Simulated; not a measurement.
# Ge3Li2, PBE: a self-consistent calculation at fixed positions

Program: an electronic-structure code (development build), plane waves with its own PAW datasets. The system is an isolated atom, molecule or cluster in a periodic box.

## Input

Lengths are in Å, energies in eV and positions fractional. Keys for the starting density, mixing and convergence are left out.

```yaml
crystal:
  lattice:
    - [14.204433, 0.0, 0.0]
    - [0.0, 14.204433, 0.0]
    - [0.0, 0.0, 14.204433]
  atoms:
    - { symbol: Ge, position: [0.5, 0.675088389, 0.564901227] }
    - { symbol: Ge, position: [0.338530833, 0.459291848, 0.40510056] }
    - { symbol: Li, position: [0.5, 0.5, 0.310201121] }
    - { symbol: Li, position: [0.5, 0.5, 0.5] }
    - { symbol: Ge, position: [0.661469167, 0.459291848, 0.40510056] }
kpoints:
  mp_grid: { grid: [1, 1, 1], shift: [0.0, 0.0, 0.0] }
magnetization:
  spin_polarized: false
scf:
  occupations: { method: fermi_dirac }
  lower_state_search: "off"
hamiltonian:
  pseudopotentials: { kind: paw }
  xc: pbe
basis:
  ecutwfc: 420
```

## Result

- Free energy: -13285.3194 eV per cell, -2657.0639 eV per atom (its zero depends on the PAW datasets)
- Energy extrapolated to zero smearing: -13285.1146 eV per cell
- Valence electrons: 48
- k-points at the start of the run: 1
- Spin: not polarised

Electrons near each atom are the smooth valence density's integral over a sphere (radii in Å: Ge 1.40, Li 1.40). The spheres may overlap, only waves up to 11 Å⁻¹ are summed, and the values aren't ionic charges.

| Atom | Electrons |
|---|---|
| Ge 1 | 12.33 |
| Ge 2 | 12.40 |
| Li 3 | 2.44 |
| Li 4 | 2.62 |
| Ge 5 | 12.40 |

Long-wave Fourier components of the smooth valence density, as its integral over the cell times exp(-iG·r), in electrons:

| h k l | d, Å | Re | Im |
|---|---|---|---|
| 0 0 1 | 14.204 | -39.4 | -12.6 |
| 0 1 0 | 14.204 | -38.5 | 5.25 |
| 1 0 0 | 14.204 | -33.8 | 0.00 |
| 0 1 1 | 10.044 | 22.4 | 9.31 |
| 0 1 -1 | 10.044 | 39.5 | -20.0 |
| 1 0 1 | 10.044 | 27.9 | 5.15 |
| 1 0 -1 | 10.044 | 27.9 | -5.15 |
| 1 1 0 | 10.044 | 25.2 | -8.33 |
| 1 -1 0 | 10.044 | 25.2 | 8.33 |
| 1 1 1 | 8.201 | -13.7 | 0.23 |
| 1 1 -1 | 8.201 | -27.0 | 15.4 |
| 1 -1 1 | 8.201 | -27.0 | -15.4 |
| 1 -1 -1 | 8.201 | -13.7 | -0.23 |
| 0 0 2 | 7.102 | 19.2 | 16.5 |

This state isn't known to be the ground state.
